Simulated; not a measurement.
# Ru3Sn7Fe2, r2SCAN: a self-consistent calculation at fixed positions

Program: an electronic-structure code (development build), plane waves with its own PAW datasets. The cell is a known structure type with other elements put in, at an estimated volume. It was generated, and needn't be a real material.

## Input

Lengths are in Å, energies in eV and positions fractional. Keys for the starting density, mixing and convergence are left out.

```yaml
crystal:
  lattice:
    - [4.268693, 0.0, 0.0]
    - [2.134346, -12.797062, 0.0]
    - [0.0, 0.0, -4.257526]
  atoms:
    - { symbol: Ru, position: [0.0, 0.0, 0.0] }
    - { symbol: Ru, position: [0.3164, 0.3672, 0.5] }
    - { symbol: Ru, position: [0.6836, 0.6328, 0.5] }
    - { symbol: Sn, position: [0.5, 0.0, 0.5] }
    - { symbol: Sn, position: [0.2207, 0.5586, 0.0] }
    - { symbol: Sn, position: [0.7793, 0.4414, 0.0] }
    - { symbol: Sn, position: [0.41286, 0.17428, 0.0] }
    - { symbol: Sn, position: [0.58714, 0.82572, 0.0] }
    - { symbol: Sn, position: [0.08727, 0.82546, 0.5] }
    - { symbol: Sn, position: [0.91273, 0.17454, 0.5] }
    - { symbol: Fe, position: [0.12817, 0.74366, 0.0] }
    - { symbol: Fe, position: [0.87183, 0.25634, 0.0] }
kpoints:
  mp_grid: { grid: [4, 2, 4], shift: [0.0, 0.5, 0.0] }
magnetization:
  spin_polarized: false
scf:
  occupations: { method: cold, width: 0.0327 }
  lower_state_search: "off"
hamiltonian:
  pseudopotentials: { kind: paw }
  xc: r2scan
basis:
  ecutwfc: 500
```

## Result

- Free energy: -68903.3625 eV per cell, -5741.9469 eV per atom (its zero depends on the PAW datasets)
- Energy extrapolated to zero smearing: -68903.3610 eV per cell
- Valence electrons: 178
- k-points at the start of the run: 12
- Spin: not polarised

Electrons near each atom are the smooth valence density's integral over a sphere (radii in Å: Ru 1.40, Sn 1.40, Fe 1.40). The spheres may overlap, only waves up to 11 Å⁻¹ are summed, and the values aren't ionic charges.

| Atom | Electrons |
|---|---|
| Ru 1 | 14.97 |
| Ru 2 | 14.69 |
| Ru 3 | 14.69 |
| Sn 4 | 12.36 |
| Sn 5 | 12.46 |
| Sn 6 | 12.46 |
| Sn 7 | 12.50 |
| Sn 8 | 12.50 |
| Sn 9 | 12.50 |
| Sn 10 | 12.50 |
| Fe 11 | 16.38 |
| Fe 12 | 16.38 |

Long-wave Fourier components of the smooth valence density, as its integral over the cell times exp(-iG·r), in electrons:

| h k l | d, Å | Re | Im |
|---|---|---|---|
| 0 1 0 | 12.797 | 6.37 | 0.00 |
| 0 2 0 | 6.399 | -16.2 | 0.00 |
| 0 3 0 | 4.266 | -4.44 | 0.00 |
| 0 0 1 | 4.258 | 25.0 | 0.00 |
| 1 1 0 | 4.210 | 14.5 | 0.00 |
| 1 0 0 | 4.210 | 14.5 | 0.00 |
| 0 1 1 | 4.040 | -1.73 | 0.00 |
| 0 1 -1 | 4.040 | -1.73 | 0.00 |
| 1 2 0 | 3.817 | -5.78 | 0.00 |
| 1 -1 0 | 3.817 | -5.78 | 0.00 |
| 0 2 1 | 3.545 | -7.35 | 0.00 |
| 0 2 -1 | 3.545 | -7.35 | 0.00 |
| 1 -2 0 | 3.278 | -17.9 | 0.00 |
| 1 3 0 | 3.278 | -17.9 | 0.00 |

This state isn't known to be the ground state.
